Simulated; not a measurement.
# Sn2Cd2S7GaLi4, r2SCAN: a self-consistent calculation at fixed positions

Program: an electronic-structure code (development build), plane waves with its own PAW datasets. The cell is a crystal's, with a point defect. It was generated, and needn't be a real material.

## Input

Lengths are in Å, energies in eV and positions fractional. Keys for the starting density, mixing and convergence are left out.

```yaml
crystal:
  lattice:
    - [7.957784, -0.033342, 0.156634]
    - [-0.029205, 6.872919, 0.113536]
    - [0.127752, 0.105719, 6.759278]
  atoms:
    - { symbol: Sn, position: [0.521578, 0.160519, 0.848131] }
    - { symbol: Sn, position: [0.004425, 0.82474, 0.314988] }
    - { symbol: Cd, position: [0.500548, 0.844565, 0.275039] }
    - { symbol: Cd, position: [0.017113, 0.137736, 0.794939] }
    - { symbol: S, position: [0.486757, 0.147921, 0.176546] }
    - { symbol: S, position: [0.973979, 0.81142, 0.693576] }
    - { symbol: S, position: [0.501382, 0.863562, 0.670553] }
    - { symbol: S, position: [0.004088, 0.162152, 0.179521] }
    - { symbol: S, position: [0.254077, 0.347606, 0.700346] }
    - { symbol: S, position: [0.229857, 0.703464, 0.150237] }
    - { symbol: Ga, position: [0.745264, 0.363833, 0.699057] }
    - { symbol: S, position: [0.740288, 0.653101, 0.193576] }
    - { symbol: Li, position: [0.216104, 0.336339, 0.324054] }
    - { symbol: Li, position: [0.241979, 0.701174, 0.819753] }
    - { symbol: Li, position: [0.730048, 0.34598, 0.29993] }
    - { symbol: Li, position: [0.73247, 0.644996, 0.78054] }
kpoints:
  mp_grid: { grid: [3, 3, 3], shift: [0.0, 0.0, 0.5] }
magnetization:
  spin_polarized: false
scf:
  occupations: { method: cold, width: 0.2035 }
  lower_state_search: "off"
hamiltonian:
  pseudopotentials: { kind: paw }
  xc: r2scan
basis:
  ecutwfc: 500
```

## Result

- Free energy: -39573.8490 eV per cell, -2473.3656 eV per atom (its zero depends on the PAW datasets)
- Energy extrapolated to zero smearing: -39573.8422 eV per cell
- Valence electrons: 135
- k-points at the start of the run: 14
- Spin: not polarised

Electrons near each atom are the smooth valence density's integral over a sphere (radii in Å: Sn 1.40, Cd 1.40, S 1.32, Ga 1.40, Li 1.40). The spheres may overlap, only waves up to 11 Å⁻¹ are summed, and the values aren't ionic charges.

| Atom | Electrons |
|---|---|
| Sn 1 | 12.51 |
| Sn 2 | 12.27 |
| Cd 3 | 19.01 |
| Cd 4 | 18.84 |
| S 5 | 5.70 |
| S 6 | 5.37 |
| S 7 | 5.35 |
| S 8 | 5.34 |
| S 9 | 5.29 |
| S 10 | 5.49 |
| Ga 11 | 12.05 |
| S 12 | 5.37 |
| Li 13 | 2.64 |
| Li 14 | 2.90 |
| Li 15 | 2.80 |
| Li 16 | 3.14 |

Long-wave Fourier components of the smooth valence density, as its integral over the cell times exp(-iG·r), in electrons:

| h k l | d, Å | Re | Im |
|---|---|---|---|
| 1 0 0 | 7.953 | -0.16 | 6.56 |
| 0 1 0 | 6.870 | 24.8 | -2.02 |
| 0 0 1 | 6.753 | 3.79 | 5.89 |
| 1 0 1 | 5.249 | -9.11 | 9.70 |
| 1 -1 0 | 5.223 | -5.34 | -0.33 |
| 1 1 0 | 5.175 | 3.73 | -14.4 |
| 1 0 -1 | 5.052 | 4.00 | -16.6 |
| 0 1 1 | 4.896 | 45.0 | -15.7 |
| 0 1 -1 | 4.740 | -34.5 | -6.27 |
| 1 1 1 | 4.210 | 2.91 | 15.5 |
| 1 -1 1 | 4.133 | 3.82 | 6.84 |
| 1 -1 -1 | 4.130 | -5.69 | -5.19 |
| 1 1 -1 | 4.013 | -1.64 | -11.8 |
| 2 0 0 | 3.977 | 35.2 | -8.95 |

This state isn't known to be the ground state.
